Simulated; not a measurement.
# Ir2O8W2, PBE: a self-consistent calculation at fixed positions

Program: an electronic-structure code (development build), plane waves with its own PAW datasets. The cell is a known structure type with other elements put in, then strained and with its atoms displaced. It was generated, and needn't be a real material.

## Input

Lengths are in Å, energies in eV and positions fractional. Keys for the starting density, mixing and convergence are left out.

```yaml
crystal:
  lattice:
    - [4.595571, -0.015808, -0.00736]
    - [-0.019456, 5.673448, -0.008862]
    - [-0.01042, -0.007673, 4.936352]
  atoms:
    - { symbol: Ir, position: [0.497331, 0.667361, 0.229468] }
    - { symbol: Ir, position: [0.497512, 0.33383, 0.769067] }
    - { symbol: O, position: [0.232648, 0.11104, 0.919237] }
    - { symbol: O, position: [0.768532, 0.124357, 0.572435] }
    - { symbol: O, position: [0.767222, 0.886388, 0.071041] }
    - { symbol: O, position: [0.227726, 0.881824, 0.415404] }
    - { symbol: O, position: [0.270624, 0.377308, 0.405016] }
    - { symbol: O, position: [0.729782, 0.356204, 0.108761] }
    - { symbol: O, position: [0.746241, 0.614058, 0.598008] }
    - { symbol: O, position: [0.255364, 0.634413, 0.908007] }
    - { symbol: W, position: [0.99203, 0.186245, 0.25968] }
    - { symbol: W, position: [0.997778, 0.816639, 0.753583] }
kpoints:
  mp_grid: { grid: [4, 3, 4], shift: [0.0, 0.5, 0.0] }
magnetization:
  spin_polarized: false
scf:
  occupations: { method: fermi_dirac }
  lower_state_search: "off"
hamiltonian:
  pseudopotentials: { kind: paw }
  xc: pbe
basis:
  ecutwfc: 420
```

## Result

- Free energy: -49173.5364 eV per cell, -4097.7947 eV per atom (its zero depends on the PAW datasets)
- Energy extrapolated to zero smearing: -49173.4689 eV per cell
- Valence electrons: 110
- k-points at the start of the run: 26
- Spin: not polarised

Electrons near each atom are the smooth valence density's integral over a sphere (radii in Å: Ir 1.40, O 0.95, W 1.40). The spheres may overlap, only waves up to 11 Å⁻¹ are summed, and the values aren't ionic charges.

| Atom | Electrons |
|---|---|
| Ir 1 | 16.47 |
| Ir 2 | 16.47 |
| O 3 | 5.82 |
| O 4 | 5.82 |
| O 5 | 5.84 |
| O 6 | 5.77 |
| O 7 | 5.83 |
| O 8 | 5.95 |
| O 9 | 5.83 |
| O 10 | 5.93 |
| W 11 | 13.72 |
| W 12 | 13.64 |

Long-wave Fourier components of the smooth valence density, as its integral over the cell times exp(-iG·r), in electrons:

| h k l | d, Å | Re | Im |
|---|---|---|---|
| 0 1 0 | 5.673 | -4.04 | -0.54 |
| 0 0 1 | 4.936 | 2.86 | -0.41 |
| 1 0 0 | 4.596 | -5.27 | 0.21 |
| 0 1 -1 | 3.730 | -2.28 | 1.48 |
| 0 1 1 | 3.718 | 1.67 | 1.40 |
| 1 -1 0 | 3.583 | 19.3 | -0.46 |
| 1 1 0 | 3.559 | 22.3 | 0.92 |
| 1 0 -1 | 3.370 | -3.51 | -0.92 |
| 1 0 1 | 3.357 | -2.85 | 0.11 |
| 1 -1 -1 | 2.901 | -27.3 | -0.98 |
| 1 -1 1 | 2.898 | 29.5 | 1.17 |
| 1 1 -1 | 2.894 | 28.1 | 2.37 |
| 1 1 1 | 2.880 | -26.2 | -0.57 |
| 0 2 0 | 2.837 | -17.7 | 0.18 |

This state isn't known to be the ground state.
